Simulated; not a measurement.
# Sr2Cd4, a composed functional: a self-consistent calculation at fixed positions

Program: an electronic-structure code (development build), plane waves with its own PAW datasets. The cell matches entry 1524728 of the Crystallography Open Database, at 0.970 times its volume per atom.

## Input

Lengths are in Å, energies in eV and positions fractional. Keys for the starting density, mixing and convergence are left out.

```yaml
crystal:
  lattice:
    - [-2.49716202, 3.96299513, 4.18222675]
    - [2.49716202, -3.96299513, 4.18222675]
    - [2.49716202, 3.96299513, -4.18222675]
  atoms:
    - { symbol: Sr, position: [0.3, 0.05, 0.25] }
    - { symbol: Sr, position: [0.7, 0.95, 0.75] }
    - { symbol: Cd, position: [0.89, 0.335, 0.555] }
    - { symbol: Cd, position: [0.28, 0.335, 0.945] }
    - { symbol: Cd, position: [0.11, 0.665, 0.445] }
    - { symbol: Cd, position: [0.72, 0.665, 0.055] }
kpoints:
  mp_grid: { grid: [3, 4, 4], shift: [0.0, 0.5, 0.0] }
magnetization:
  spin_polarized: false
scf:
  occupations: { method: fermi_dirac, width: 0.0105 }
  lower_state_search: "off"
hamiltonian:
  pseudopotentials: { kind: paw }
  xc:
    exchange: { pbe: { weight: 1.0, kappa: 0.933, mu: 0.2736 } }
    correlation: lda
basis:
  ecutwfc: 420
```

## Result

- Free energy: -40663.0780 eV per cell, -6777.1797 eV per atom (its zero depends on the PAW datasets)
- Energy extrapolated to zero smearing: -40663.0766 eV per cell
- Valence electrons: 100
- k-points at the start of the run: 24
- Spin: not polarised

Electrons near each atom are the smooth valence density's integral over a sphere (radii in Å: Sr 1.40, Cd 1.40). The spheres may overlap, only waves up to 11 Å⁻¹ are summed, and the values aren't ionic charges.

| Atom | Electrons |
|---|---|
| Sr 1 | 8.05 |
| Sr 2 | 8.05 |
| Cd 3 | 18.86 |
| Cd 4 | 18.85 |
| Cd 5 | 18.86 |
| Cd 6 | 18.85 |

Long-wave Fourier components of the smooth valence density, as its integral over the cell times exp(-iG·r), in electrons:

| h k l | d, Å | Re | Im |
|---|---|---|---|
| 0 1 -1 | 5.753 | -16.0 | 0.00 |
| 1 0 0 | 5.753 | 16.0 | 0.00 |
| 0 1 0 | 4.288 | -20.9 | 0.00 |
| 1 0 -1 | 4.288 | -20.9 | 0.00 |
| 1 1 -1 | 4.182 | -20.8 | 0.00 |
| 1 -1 1 | 3.963 | 36.5 | 0.00 |
| 0 2 -1 | 2.972 | 21.3 | 0.00 |
| 1 1 0 | 2.972 | -21.2 | 0.00 |
| 1 1 -2 | 2.972 | 21.3 | 0.00 |
| 2 0 -1 | 2.972 | -21.3 | 0.00 |
| 0 1 -2 | 2.910 | -29.2 | 0.00 |
| 1 0 1 | 2.910 | -29.2 | 0.00 |
| 1 -2 1 | 2.910 | -29.2 | 0.00 |
| 2 -1 0 | 2.910 | -29.2 | 0.00 |

This state isn't known to be the ground state.
